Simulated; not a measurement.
# Co2O8S2, a composed functional +U: a self-consistent calculation at fixed positions

Program: an electronic-structure code (development build), plane waves with its own PAW datasets. The cell is a known structure type with other elements put in, at an estimated volume. It was generated, and needn't be a real material.

## Input

Lengths are in Å, energies in eV and positions fractional. Keys for the starting density, mixing and convergence are left out.

```yaml
crystal:
  lattice:
    - [2.57255403, 3.91347649, 0.0]
    - [2.57255403, -3.91347649, 0.0]
    - [0.0, 0.0, -6.32583872]
  atoms:
    - { symbol: Co, position: [0.0, 0.0, 0.0] }
    - { symbol: Co, position: [0.0, 0.0, 0.5] }
    - { symbol: O, position: [0.25, 0.75, 0.98] }
    - { symbol: O, position: [0.75, 0.25, 0.48] }
    - { symbol: O, position: [0.75, 0.25, 0.02] }
    - { symbol: O, position: [0.25, 0.75, 0.52] }
    - { symbol: S, position: [0.35, 0.65, 0.75] }
    - { symbol: S, position: [0.65, 0.35, 0.25] }
    - { symbol: O, position: [0.722, 0.778, 0.75] }
    - { symbol: O, position: [0.278, 0.222, 0.25] }
    - { symbol: O, position: [0.778, 0.722, 0.25] }
    - { symbol: O, position: [0.222, 0.278, 0.75] }
kpoints:
  mp_grid: { grid: [4, 4, 3], shift: [0.0, 0.0, 0.5] }
magnetization:
  spin_polarized: false
scf:
  occupations: { method: gaussian, width: 0.0637 }
  lower_state_search: "off"
hamiltonian:
  pseudopotentials: { kind: paw }
  xc:
    exchange: { pbe: { weight: 1.0, kappa: 0.516, mu: 0.1035 } }
    correlation: lyp
  hubbard:
    projectors: all-electron-ortho-atomic
    sites: [{ species: Co, l: d, u: 2.03, j: 0.55 }]
basis:
  ecutwfc: 420
```

## Result

- Free energy: -16365.7439 eV per cell, -1363.8120 eV per atom (its zero depends on the PAW datasets)
- Energy extrapolated to zero smearing: -16365.7337 eV per cell
- Valence electrons: 94
- k-points at the start of the run: 14
- Spin: not polarised

Electrons near each atom are the smooth valence density's integral over a sphere (radii in Å: Co 1.39, O 0.95, S 1.32). The spheres may overlap, only waves up to 11 Å⁻¹ are summed, and the values aren't ionic charges.

| Atom | Electrons |
|---|---|
| Co 1 | 16.97 |
| Co 2 | 16.97 |
| O 3 | 5.67 |
| O 4 | 5.67 |
| O 5 | 5.67 |
| O 6 | 5.67 |
| S 7 | 7.64 |
| S 8 | 7.64 |
| O 9 | 5.77 |
| O 10 | 5.77 |
| O 11 | 5.77 |
| O 12 | 5.77 |

Eigenvalues of the Hubbard occupation matrices (for one spin):

- Co 1 3d: 0.36 0.46 0.97 0.98 0.99
- Co 2 3d: 0.36 0.46 0.97 0.98 0.99

Long-wave Fourier components of the smooth valence density, as its integral over the cell times exp(-iG·r), in electrons:

| h k l | d, Å | Re | Im |
|---|---|---|---|
| 0 1 0 | 4.299 | 24.4 | 0.00 |
| 1 0 0 | 4.299 | 24.4 | 0.00 |
| 1 -1 0 | 3.913 | 24.4 | 0.00 |
| 0 1 1 | 3.556 | -7.02 | 0.00 |
| 0 1 -1 | 3.556 | 7.02 | 0.00 |
| 1 0 1 | 3.556 | 7.02 | 0.00 |
| 1 0 -1 | 3.556 | -7.02 | 0.00 |
| 1 -1 1 | 3.328 | -11.3 | 0.00 |
| 1 -1 -1 | 3.328 | 11.3 | 0.00 |
| 0 0 2 | 3.163 | 20.3 | 0.00 |
| 1 1 0 | 2.573 | 25.9 | 0.00 |
| 0 1 2 | 2.548 | 24.8 | 0.00 |
| 0 1 -2 | 2.548 | 24.8 | 0.00 |
| 1 0 2 | 2.548 | 24.8 | 0.00 |

This state isn't known to be the ground state.
